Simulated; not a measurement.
# O8Si3, PBE: a self-consistent calculation at fixed positions

Program: an electronic-structure code (development build), plane waves with its own PAW datasets. The cell is a crystal's, with a point defect. It was generated, and needn't be a real material.

## Input

Lengths are in Å, energies in eV and positions fractional. Keys for the starting density, mixing and convergence are left out.

```yaml
crystal:
  lattice:
    - [-2.189299, 2.207593, 3.36187]
    - [4.535525, 0.005986, 0.098925]
    - [2.201271, 6.915803, -3.546069]
  atoms:
    - { symbol: O, position: [0.329084, 0.288327, 0.068078] }
    - { symbol: O, position: [0.838767, 0.292633, 0.567404] }
    - { symbol: O, position: [0.224251, 0.139162, 0.490548] }
    - { symbol: O, position: [0.721272, 0.142425, 0.994516] }
    - { symbol: O, position: [0.067315, 0.973913, 0.801406] }
    - { symbol: O, position: [0.568199, 0.97398, 0.299634] }
    - { symbol: O, position: [0.376902, 0.592396, 0.64687] }
    - { symbol: O, position: [0.873959, 0.589569, 0.143914] }
    - { symbol: Si, position: [0.003204, 0.01326, 0.999476] }
    - { symbol: Si, position: [0.504737, 0.007086, 0.50026] }
    - { symbol: Si, position: [0.622741, 0.26635, 0.128089] }
kpoints:
  mp_grid: { grid: [5, 5, 3], shift: [0.5, 0.5, 0.5] }
magnetization:
  spin_polarized: false
scf:
  occupations: { method: fermi_dirac }
  lower_state_search: "off"
hamiltonian:
  pseudopotentials: { kind: paw }
  xc: pbe
basis:
  ecutwfc: 420
```

## Result

- Free energy: -6440.6154 eV per cell, -585.5105 eV per atom (its zero depends on the PAW datasets)
- Energy extrapolated to zero smearing: -6440.4175 eV per cell
- Valence electrons: 60
- k-points at the start of the run: 38
- Spin: not polarised

Electrons near each atom are the smooth valence density's integral over a sphere (radii in Å: O 0.95, Si 1.40). The spheres may overlap, only waves up to 11 Å⁻¹ are summed, and the values aren't ionic charges.

| Atom | Electrons |
|---|---|
| O 1 | 6.11 |
| O 2 | 5.45 |
| O 3 | 5.50 |
| O 4 | 6.05 |
| O 5 | 5.46 |
| O 6 | 5.91 |
| O 7 | 5.37 |
| O 8 | 6.03 |
| Si 9 | 6.17 |
| Si 10 | 6.06 |
| Si 11 | 10.22 |

Long-wave Fourier components of the smooth valence density, as its integral over the cell times exp(-iG·r), in electrons:

| h k l | d, Å | Re | Im |
|---|---|---|---|
| 0 0 1 | 7.755 | 2.40 | -2.41 |
| 1 0 0 | 4.044 | -1.25 | 1.33 |
| 0 1 1 | 3.922 | -1.60 | -1.47 |
| 0 0 2 | 3.878 | 9.01 | -12.0 |
| 0 1 0 | 3.867 | 8.21 | -12.3 |
| 1 -1 0 | 3.830 | -1.22 | -1.30 |
| 1 0 1 | 3.736 | 9.18 | 11.4 |
| 1 -1 -1 | 3.715 | 8.09 | -11.7 |
| 1 0 -1 | 3.453 | -3.14 | -0.14 |
| 0 1 2 | 3.220 | -2.14 | -0.32 |
| 1 -1 1 | 3.208 | -1.17 | 0.00 |
| 0 1 -1 | 3.132 | 0.79 | -1.14 |
| 1 -1 -2 | 3.016 | 0.86 | -0.84 |
| 1 0 2 | 2.943 | 1.06 | 0.49 |

This state isn't known to be the ground state.
